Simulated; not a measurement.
# Os2O4Ir, LDA with spin-orbit coupling: a self-consistent calculation at fixed positions

Program: an electronic-structure code (development build), plane waves with its own PAW datasets. The cell is a crystal's, with a point defect. It was generated, and needn't be a real material.

## Input

Lengths are in Å, energies in eV and positions fractional. Keys for the starting density, mixing and convergence are left out.

```yaml
crystal:
  lattice:
    - [4.921015, -0.110523, 0.085472]
    - [-0.110523, 5.011896, -0.076624]
    - [0.059112, -0.052993, 3.338658]
  atoms:
    - { symbol: Os, position: [0.996224, 0.023789, 0.000795], spin: 2, spin_axis: [0.0177, -0.01587, 0.99972] }
    - { symbol: Os, position: [0.482959, 0.509483, 0.486834], spin: 2, spin_axis: [0.0177, -0.01587, 0.99972] }
    - { symbol: O, position: [0.320522, 0.305425, 0.026179] }
    - { symbol: O, position: [0.203228, 0.797022, 0.521096] }
    - { symbol: O, position: [0.677079, 0.716037, 0.001557] }
    - { symbol: O, position: [0.809063, 0.217256, 0.530309] }
    - { symbol: Ir, position: [0.034344, 0.537489, 0.260721], spin: 1, spin_axis: [0.0177, -0.01587, 0.99972] }
kpoints:
  mp_grid: { grid: [4, 4, 5], shift: [0.5, 0.5, 0.0] }
magnetization:
  noncollinear: true
  spin_orbit: true
scf:
  occupations: { method: fermi_dirac }
hamiltonian:
  pseudopotentials: { kind: paw_fr }
  xc: lda
basis:
  ecutwfc: 420
```

## Result

- Free energy: -36196.7255 eV per cell, -5170.9608 eV per atom (its zero depends on the PAW datasets)
- Energy extrapolated to zero smearing: -36196.6461 eV per cell
- Valence electrons: 73
- k-points at the start of the run: 80
- Spin: spinor wavefunctions, with every site's spin moment under 0.01 μB

Electrons near each atom are the smooth valence density's integral over a sphere (radii in Å: Os 1.40, O 0.95, Ir 1.40). The spheres may overlap, only waves up to 11 Å⁻¹ are summed, and the values aren't ionic charges.

| Atom | Electrons |
|---|---|
| Os 1 | 14.84 |
| Os 2 | 15.13 |
| O 3 | 5.73 |
| O 4 | 5.85 |
| O 5 | 5.60 |
| O 6 | 5.59 |
| Ir 7 | 16.98 |

Long-wave Fourier components of the smooth valence density, as its integral over the cell times exp(-iG·r), in electrons:

| h k l | d, Å | Re | Im |
|---|---|---|---|
| 0 1 0 | 5.006 | -13.7 | 2.18 |
| 1 0 0 | 4.915 | 12.2 | -4.11 |
| 1 -1 0 | 3.587 | 10.6 | 4.02 |
| 1 1 0 | 3.433 | 12.4 | 3.73 |
| 0 0 1 | 3.336 | -0.60 | -10.9 |
| 0 1 -1 | 2.815 | 11.2 | -11.7 |
| 1 0 1 | 2.805 | 6.99 | -6.11 |
| 0 1 1 | 2.739 | 14.4 | 8.30 |
| 1 0 -1 | 2.718 | 12.1 | 8.60 |
| 0 2 0 | 2.503 | 8.59 | -5.30 |
| 1 -1 1 | 2.501 | 13.9 | 6.26 |
| 2 0 0 | 2.458 | 10.8 | -1.10 |
| 1 1 1 | 2.396 | -8.06 | 7.27 |
| 1 1 -1 | 2.389 | -15.7 | -8.29 |

This state isn't known to be the ground state.
